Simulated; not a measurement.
# Sr2Au2Sn2, r2SCAN: a self-consistent calculation at fixed positions

Program: an electronic-structure code (development build), plane waves with its own PAW datasets. The cell is a known structure type with other elements put in, then strained and with its atoms displaced. It was generated, and needn't be a real material.

## Input

Lengths are in Å, energies in eV and positions fractional. Keys for the starting density, mixing and convergence are left out.

```yaml
crystal:
  lattice:
    - [2.341554, 4.06183, 0.010398]
    - [-2.338116, 4.059845, 0.00426]
    - [0.011107, 0.015314, 8.658073]
  atoms:
    - { symbol: Sr, position: [0.316419, 0.353481, 0.240252] }
    - { symbol: Sr, position: [0.624311, 0.695438, 0.757855] }
    - { symbol: Au, position: [0.002522, 0.989303, 0.999091] }
    - { symbol: Au, position: [0.012543, 0.004246, 0.498704] }
    - { symbol: Sn, position: [0.350082, 0.317037, 0.75146] }
    - { symbol: Sn, position: [0.678819, 0.667423, 0.2502] }
kpoints:
  mp_grid: { grid: [5, 5, 2], shift: [0.0, 0.0, 0.5] }
magnetization:
  spin_polarized: false
scf:
  occupations: { method: fermi_dirac }
  lower_state_search: "off"
hamiltonian:
  pseudopotentials: { kind: paw }
  xc: r2scan
basis:
  ecutwfc: 500
```

## Result

- Free energy: -45511.1711 eV per cell, -7585.1952 eV per atom (its zero depends on the PAW datasets)
- Energy extrapolated to zero smearing: -45511.1281 eV per cell
- Valence electrons: 86
- k-points at the start of the run: 25
- Spin: not polarised

Electrons near each atom are the smooth valence density's integral over a sphere (radii in Å: Sr 1.40, Au 1.40, Sn 1.40). The spheres may overlap, only waves up to 11 Å⁻¹ are summed, and the values aren't ionic charges.

| Atom | Electrons |
|---|---|
| Sr 1 | 8.30 |
| Sr 2 | 8.32 |
| Au 3 | 17.73 |
| Au 4 | 17.70 |
| Sn 5 | 12.40 |
| Sn 6 | 12.38 |

Long-wave Fourier components of the smooth valence density, as its integral over the cell times exp(-iG·r), in electrons:

| h k l | d, Å | Re | Im |
|---|---|---|---|
| 0 0 1 | 8.658 | 1.08 | -0.04 |
| 0 0 2 | 4.329 | -4.08 | 0.48 |
| 1 1 0 | 4.061 | 12.6 | -0.52 |
| 1 0 0 | 4.056 | 11.8 | -1.74 |
| 0 1 0 | 4.053 | 14.0 | 1.04 |
| 1 1 1 | 3.682 | -6.30 | 3.26 |
| 1 0 1 | 3.679 | 6.77 | -2.60 |
| 0 1 -1 | 3.672 | -7.49 | -1.14 |
| 1 1 -1 | 3.671 | 5.76 | 1.31 |
| 0 1 1 | 3.670 | 6.76 | 3.52 |
| 1 0 -1 | 3.667 | -7.46 | 3.92 |
| 1 1 2 | 2.967 | 36.6 | -0.55 |
| 1 0 2 | 2.966 | 35.7 | -0.82 |
| 0 1 -2 | 2.959 | 35.4 | -0.24 |

This state isn't known to be the ground state.
